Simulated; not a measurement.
# Na2O2C4N4CuS2, PBE: a self-consistent calculation at fixed positions

Program: an electronic-structure code (development build), plane waves with its own PAW datasets. The cell is a stack of two films. It was generated, and needn't be a real material.

## Input

Lengths are in Å, energies in eV and positions fractional. Keys for the starting density, mixing and convergence are left out.

```yaml
crystal:
  lattice:
    - [3.882078, 0.046357, -0.004955]
    - [1.850784, 5.27485, -0.099595]
    - [-0.016571, -0.236109, 12.782183]
  atoms:
    - { symbol: Na, position: [0.751511, 0.699522, 0.049963] }
    - { symbol: Na, position: [0.320788, 0.580068, 0.276938] }
    - { symbol: O, position: [0.142876, 0.911291, 0.143404] }
    - { symbol: O, position: [0.701394, 0.787867, 0.376018] }
    - { symbol: C, position: [0.045516, 0.124045, 0.160405] }
    - { symbol: C, position: [0.60437, 0.005233, 0.397144] }
    - { symbol: "N", position: [0.892711, 0.352728, 0.182644] }
    - { symbol: "N", position: [0.484062, 0.24079, 0.410708] }
    - { symbol: Cu, position: [0.885443, 0.61591, 0.740609] }
    - { symbol: C, position: [0.112527, 0.098844, 0.629498] }
    - { symbol: C, position: [0.660756, 0.148008, 0.843974] }
    - { symbol: "N", position: [0.726382, 0.940893, 0.816271] }
    - { symbol: "N", position: [0.038601, 0.316973, 0.662717] }
    - { symbol: S, position: [0.18407, 0.79226, 0.600493] }
    - { symbol: S, position: [0.571063, 0.463705, 0.885054] }
kpoints:
  mp_grid: { grid: [5, 4, 2], shift: [0.0, 0.0, 0.5] }
magnetization:
  spin_polarized: false
scf:
  occupations: { method: fermi_dirac }
  lower_state_search: "off"
hamiltonian:
  pseudopotentials: { kind: paw }
  xc: pbe
basis:
  ecutwfc: 420
```

## Result

- Free energy: -15074.7874 eV per cell, -1004.9858 eV per atom (its zero depends on the PAW datasets)
- Energy extrapolated to zero smearing: -15074.6879 eV per cell
- Valence electrons: 97
- k-points at the start of the run: 20
- Spin: not polarised

Electrons near each atom are the smooth valence density's integral over a sphere (radii in Å: Na 1.40, O 0.95, C 1.06, N 1.02, Cu 1.40, S 1.32). The spheres may overlap, only waves up to 11 Å⁻¹ are summed, and the values aren't ionic charges.

| Atom | Electrons |
|---|---|
| Na 1 | 8.21 |
| Na 2 | 8.25 |
| O 3 | 6.16 |
| O 4 | 6.05 |
| C 5 | 5.82 |
| C 6 | 5.60 |
| N 7 | 5.22 |
| N 8 | 5.11 |
| Cu 9 | 18.84 |
| C 10 | 4.62 |
| C 11 | 4.82 |
| N 12 | 5.42 |
| N 13 | 5.30 |
| S 14 | 5.52 |
| S 15 | 5.52 |

Long-wave Fourier components of the smooth valence density, as its integral over the cell times exp(-iG·r), in electrons:

| h k l | d, Å | Re | Im |
|---|---|---|---|
| 0 0 1 | 12.776 | 0.45 | 7.64 |
| 0 0 2 | 6.388 | -26.1 | -3.72 |
| 0 1 0 | 5.250 | -9.98 | 16.7 |
| 0 1 -1 | 4.920 | 0.00 | 10.8 |
| 0 1 1 | 4.794 | -6.75 | -4.05 |
| 0 0 3 | 4.258 | 2.97 | -19.1 |
| 0 1 -2 | 4.131 | 12.2 | -4.53 |
| 0 1 2 | 3.984 | 15.9 | -5.72 |
| 1 0 0 | 3.648 | 12.0 | 16.6 |
| 1 1 0 | 3.635 | -14.1 | -0.62 |
| 1 0 1 | 3.517 | -11.3 | 22.4 |
| 1 1 -1 | 3.511 | 4.00 | 11.5 |
| 1 0 -1 | 3.498 | 16.7 | -4.42 |
| 1 1 1 | 3.482 | 1.84 | -22.9 |

This state isn't known to be the ground state.
